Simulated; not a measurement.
# Mo2InO8Rb, PBE: a self-consistent calculation at fixed positions

Program: an electronic-structure code (development build), plane waves with its own PAW datasets. The cell is disordered. It was generated, and needn't be a real material.

## Input

Lengths are in Å, energies in eV and positions fractional. Keys for the starting density, mixing and convergence are left out.

```yaml
crystal:
  lattice:
    - [7.554582, 0.61622, -0.080624]
    - [0.50276, 5.784007, -0.209909]
    - [-0.984482, -0.576646, 5.463452]
  atoms:
    - { symbol: Mo, position: [0.211578, 0.340493, 0.752054] }
    - { symbol: Mo, position: [0.437413, 0.781516, 0.95911] }
    - { symbol: In, position: [0.637073, 0.207749, 0.846693] }
    - { symbol: O, position: [0.125114, 0.844416, 0.650993] }
    - { symbol: O, position: [0.3105, 0.124985, 0.267431] }
    - { symbol: Rb, position: [0.759207, 0.639663, 0.508473] }
    - { symbol: O, position: [0.887593, 0.461953, 0.009685] }
    - { symbol: O, position: [0.40255, 0.424234, 0.428172] }
    - { symbol: O, position: [0.368867, 0.912654, 0.525299] }
    - { symbol: O, position: [0.106456, 0.039567, 0.986892] }
    - { symbol: O, position: [0.58669, 0.139259, 0.273431] }
    - { symbol: O, position: [0.072252, 0.326707, 0.275] }
kpoints:
  mp_grid: { grid: [3, 3, 4], shift: [0.0, 0.0, 0.0] }
magnetization:
  spin_polarized: false
scf:
  occupations: { method: fermi_dirac }
  lower_state_search: "off"
hamiltonian:
  pseudopotentials: { kind: paw }
  xc: pbe
basis:
  ecutwfc: 420
```

## Result

- Free energy: -23282.7528 eV per cell, -1940.2294 eV per atom (its zero depends on the PAW datasets)
- Energy extrapolated to zero smearing: -23282.4950 eV per cell
- Valence electrons: 98
- k-points at the start of the run: 19
- Spin: not polarised

Electrons near each atom are the smooth valence density's integral over a sphere (radii in Å: Mo 1.40, In 1.40, O 0.95, Rb 1.40). The spheres may overlap, only waves up to 11 Å⁻¹ are summed, and the values aren't ionic charges.

| Atom | Electrons |
|---|---|
| Mo 1 | 11.79 |
| Mo 2 | 11.89 |
| In 3 | 11.15 |
| O 4 | 5.22 |
| O 5 | 5.18 |
| Rb 6 | 7.46 |
| O 7 | 5.28 |
| O 8 | 5.22 |
| O 9 | 5.25 |
| O 10 | 5.21 |
| O 11 | 5.29 |
| O 12 | 5.21 |

Long-wave Fourier components of the smooth valence density, as its integral over the cell times exp(-iG·r), in electrons:

| h k l | d, Å | Re | Im |
|---|---|---|---|
| 1 0 0 | 7.360 | -13.0 | -16.5 |
| 0 1 0 | 5.683 | 2.18 | -14.1 |
| 0 0 1 | 5.432 | 5.37 | 9.82 |
| 1 1 0 | 4.843 | -10.5 | -10.2 |
| 1 0 -1 | 4.785 | -3.07 | 2.81 |
| 1 -1 0 | 4.217 | -6.91 | -4.10 |
| 0 1 -1 | 4.197 | 8.13 | -2.48 |
| 1 1 -1 | 4.091 | 11.1 | -17.1 |
| 1 0 1 | 4.048 | 3.46 | 4.53 |
| 0 1 1 | 3.702 | 0.06 | -5.58 |
| 2 0 0 | 3.680 | -2.94 | -5.83 |
| 1 -1 -1 | 3.342 | -9.17 | 8.47 |
| 2 0 -1 | 3.326 | 0.13 | 5.32 |
| 1 -1 1 | 3.321 | -12.3 | 5.78 |

This state isn't known to be the ground state.
